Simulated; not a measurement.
# VTe, a composed functional: a self-consistent calculation at fixed positions

Program: an electronic-structure code (development build), plane waves with its own PAW datasets. The cell is a known structure type with other elements put in, at an estimated volume. It was generated, and needn't be a real material.

## Input

Lengths are in Å, energies in eV and positions fractional. Keys for the starting density, mixing and convergence are left out.

```yaml
crystal:
  lattice:
    - [0.0, 2.91066173, 2.91066173]
    - [2.91066173, 0.0, 2.91066173]
    - [2.91066173, 2.91066173, 0.0]
  atoms:
    - { symbol: V, position: [0.0, 0.0, 0.0] }
    - { symbol: Te, position: [0.5, 0.5, 0.5] }
kpoints:
  mp_grid: { grid: [5, 5, 5], shift: [0.0, 0.0, 0.0] }
magnetization:
  spin_polarized: false
scf:
  occupations: { method: tetrahedron }
  lower_state_search: "off"
hamiltonian:
  pseudopotentials: { kind: paw }
  xc: { exchange: { b88: 0.2, rpbe: 0.8 }, correlation: lda }
basis:
  ecutwfc: 420
```

## Result

- Free energy: -9991.0667 eV per cell, -4995.5333 eV per atom (its zero depends on the PAW datasets)
- Valence electrons: 29
- k-points at the start of the run: 10
- Spin: not polarised

Electrons near each atom are the smooth valence density's integral over a sphere (radii in Å: V 1.40, Te 1.40). The spheres may overlap, only waves up to 11 Å⁻¹ are summed, and the values aren't ionic charges.

| Atom | Electrons |
|---|---|
| V 1 | 11.81 |
| Te 2 | 14.25 |

Long-wave Fourier components of the smooth valence density, as the integral over the cell of the density times exp(-iG·r), in electrons:

| h k l | d, Å | Re | Im |
|---|---|---|---|
| 1 1 1 | 3.361 | -1.35 | 0.00 |
| 0 0 1 | 3.361 | -1.35 | 0.00 |
| 0 1 0 | 3.361 | -1.35 | 0.00 |
| 1 0 0 | 3.361 | -1.35 | 0.00 |
| 0 1 1 | 2.911 | 17.3 | 0.00 |
| 1 0 1 | 2.911 | 17.3 | 0.00 |
| 1 1 0 | 2.911 | 17.3 | 0.00 |
| 1 1 2 | 2.058 | 12.2 | 0.00 |
| 1 -1 0 | 2.058 | 12.2 | 0.00 |
| 1 2 1 | 2.058 | 12.2 | 0.00 |
| 2 1 1 | 2.058 | 12.2 | 0.00 |
| 0 1 -1 | 2.058 | 12.2 | 0.00 |
| 1 0 -1 | 2.058 | 12.2 | 0.00 |
| 2 2 2 | 1.681 | 9.23 | 0.00 |

This state isn't known to be the ground state.
